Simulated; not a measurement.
# IrO6Ba2Er, PBE: a self-consistent calculation at fixed positions

Program: an electronic-structure code (development build), plane waves with its own PAW datasets. The cell is a known structure type with other elements put in, at an estimated volume. It was generated, and needn't be a real material.

## Input

Lengths are in Å, energies in eV and positions fractional. Keys for the starting density, mixing and convergence are left out.

```yaml
crystal:
  lattice:
    - [5.895462, 0.0, 0.0]
    - [2.904853, 5.130138, 0.0]
    - [2.904853, 1.693382, 4.842596]
  atoms:
    - { symbol: Ir, position: [0.5, 0.5, 0.5] }
    - { symbol: O, position: [0.7222, 0.7222, 0.2747] }
    - { symbol: O, position: [0.2747, 0.7222, 0.7222] }
    - { symbol: O, position: [0.7222, 0.2747, 0.7222] }
    - { symbol: O, position: [0.2778, 0.2778, 0.7253] }
    - { symbol: O, position: [0.2778, 0.7253, 0.2778] }
    - { symbol: O, position: [0.7253, 0.2778, 0.2778] }
    - { symbol: Ba, position: [0.2505, 0.2505, 0.2505] }
    - { symbol: Ba, position: [0.7495, 0.7495, 0.7495] }
    - { symbol: Er, position: [0.0, 0.0, 0.0] }
kpoints:
  mp_grid: { grid: [4, 4, 4], shift: [0.0, 0.0, 0.0] }
magnetization:
  spin_polarized: false
scf:
  occupations: { method: fermi_dirac }
  lower_state_search: "off"
hamiltonian:
  pseudopotentials: { kind: paw }
  xc: pbe
basis:
  ecutwfc: 420
```

## Result

- Free energy: -39331.8267 eV per cell, -3933.1827 eV per atom (its zero depends on the PAW datasets)
- Energy extrapolated to zero smearing: -39331.4932 eV per cell
- Valence electrons: 95
- k-points at the start of the run: 13
- Spin: not polarised

Electrons near each atom are the smooth valence density's integral over a sphere (radii in Å: Ir 1.40, O 0.95, Ba 1.40, Er 1.40). The spheres may overlap, only waves up to 11 Å⁻¹ are summed, and the values aren't ionic charges.

| Atom | Electrons |
|---|---|
| Ir 1 | 17.68 |
| O 2 | 5.75 |
| O 3 | 5.75 |
| O 4 | 5.75 |
| O 5 | 5.75 |
| O 6 | 5.75 |
| O 7 | 5.75 |
| Ba 8 | 7.37 |
| Ba 9 | 7.37 |
| Er 10 | 20.11 |

Long-wave Fourier components of the smooth valence density, as the integral over the cell of the density times exp(-iG·r), in electrons:

| h k l | d, Å | Re | Im |
|---|---|---|---|
| 0 1 0 | 4.843 | -0.61 | 0.00 |
| 0 0 1 | 4.843 | -0.61 | 0.00 |
| 1 0 0 | 4.843 | -0.61 | 0.00 |
| 1 1 1 | 4.796 | -1.28 | 0.00 |
| 0 1 1 | 4.184 | 29.8 | 0.00 |
| 1 0 1 | 4.184 | 29.8 | 0.00 |
| 1 1 0 | 4.184 | 29.8 | 0.00 |
| 0 1 -1 | 2.969 | 22.7 | 0.00 |
| 1 -1 0 | 2.969 | 22.7 | 0.00 |
| 1 0 -1 | 2.969 | 22.7 | 0.00 |
| 1 1 2 | 2.948 | 22.7 | 0.00 |
| 1 2 1 | 2.948 | 22.7 | 0.00 |
| 2 1 1 | 2.948 | 22.7 | 0.00 |
| 1 -1 1 | 2.531 | 6.16 | 0.00 |

This state isn't known to be the ground state. Spin polarisation was switched off, and a magnetic state may lie much lower.
